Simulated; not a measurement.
# H4Ti2Fe2, a composed functional: a self-consistent calculation at fixed positions

Program: an electronic-structure code (development build), plane waves with its own PAW datasets. The cell is strained, with displaced atoms. It was generated, and needn't be a real material.

## Input

Lengths are in Å, energies in eV and positions fractional. Keys for the starting density, mixing and convergence are left out.

```yaml
crystal:
  lattice:
    - [4.727255, -0.013311, -0.010729]
    - [-0.592027, 4.607655, -0.025089]
    - [-0.006461, -0.016058, 2.844757]
  atoms:
    - { symbol: H, position: [0.0184, 0.005054, 0.004761] }
    - { symbol: Ti, position: [0.271242, 0.213843, 0.470428] }
    - { symbol: Ti, position: [0.73337, 0.719218, 0.539896] }
    - { symbol: H, position: [0.521696, 0.023127, 0.02282] }
    - { symbol: H, position: [0.013338, 0.477625, 0.451907] }
    - { symbol: H, position: [0.491525, 0.48259, 0.942337] }
    - { symbol: Fe, position: [0.174782, 0.741197, 0.115678] }
    - { symbol: Fe, position: [0.800797, 0.269875, 0.994673] }
kpoints:
  mp_grid: { grid: [4, 4, 6], shift: [0.0, 0.5, 0.5] }
magnetization:
  spin_polarized: false
scf:
  occupations: { method: fermi_dirac, width: 0.0368 }
  lower_state_search: "off"
hamiltonian:
  pseudopotentials: { kind: paw }
  xc: { exchange: slater, correlation: lda }
basis:
  ecutwfc: 420
```

## Result

- Free energy: -13805.3065 eV per cell, -1725.6633 eV per atom (its zero depends on the PAW datasets)
- Energy extrapolated to zero smearing: -13805.2953 eV per cell
- Valence electrons: 60
- k-points at the start of the run: 48
- Spin: not polarised

Electrons near each atom are the smooth valence density's integral over a sphere (radii in Å: H 0.66, Ti 1.40, Fe 1.40). The spheres may overlap, only waves up to 11 Å⁻¹ are summed, and the values aren't ionic charges.

| Atom | Electrons |
|---|---|
| H 1 | 0.77 |
| Ti 2 | 11.30 |
| Ti 3 | 11.25 |
| H 4 | 0.69 |
| H 5 | 0.75 |
| H 6 | 0.68 |
| Fe 7 | 16.33 |
| Fe 8 | 16.28 |

Long-wave Fourier components of the smooth valence density, as its integral over the cell times exp(-iG·r), in electrons:

| h k l | d, Å | Re | Im |
|---|---|---|---|
| 1 0 0 | 4.687 | 8.41 | 0.74 |
| 0 1 0 | 4.606 | -2.16 | -0.21 |
| 1 -1 0 | 3.522 | -7.80 | -6.32 |
| 1 1 0 | 3.090 | 6.08 | -1.88 |
| 0 0 1 | 2.845 | 6.96 | -6.70 |
| 1 0 -1 | 2.438 | 15.8 | 6.22 |
| 0 1 -1 | 2.433 | -5.21 | -2.13 |
| 1 0 1 | 2.425 | -1.91 | -0.29 |
| 0 1 1 | 2.408 | 3.56 | -2.86 |
| 2 0 0 | 2.344 | -22.7 | -2.08 |
| 0 2 0 | 2.303 | -27.1 | -3.29 |
| 1 -1 1 | 2.218 | -27.5 | 7.24 |
| 1 -1 -1 | 2.208 | -21.8 | -4.92 |
| 2 -1 0 | 2.208 | -14.2 | -1.65 |

This state isn't known to be the ground state.
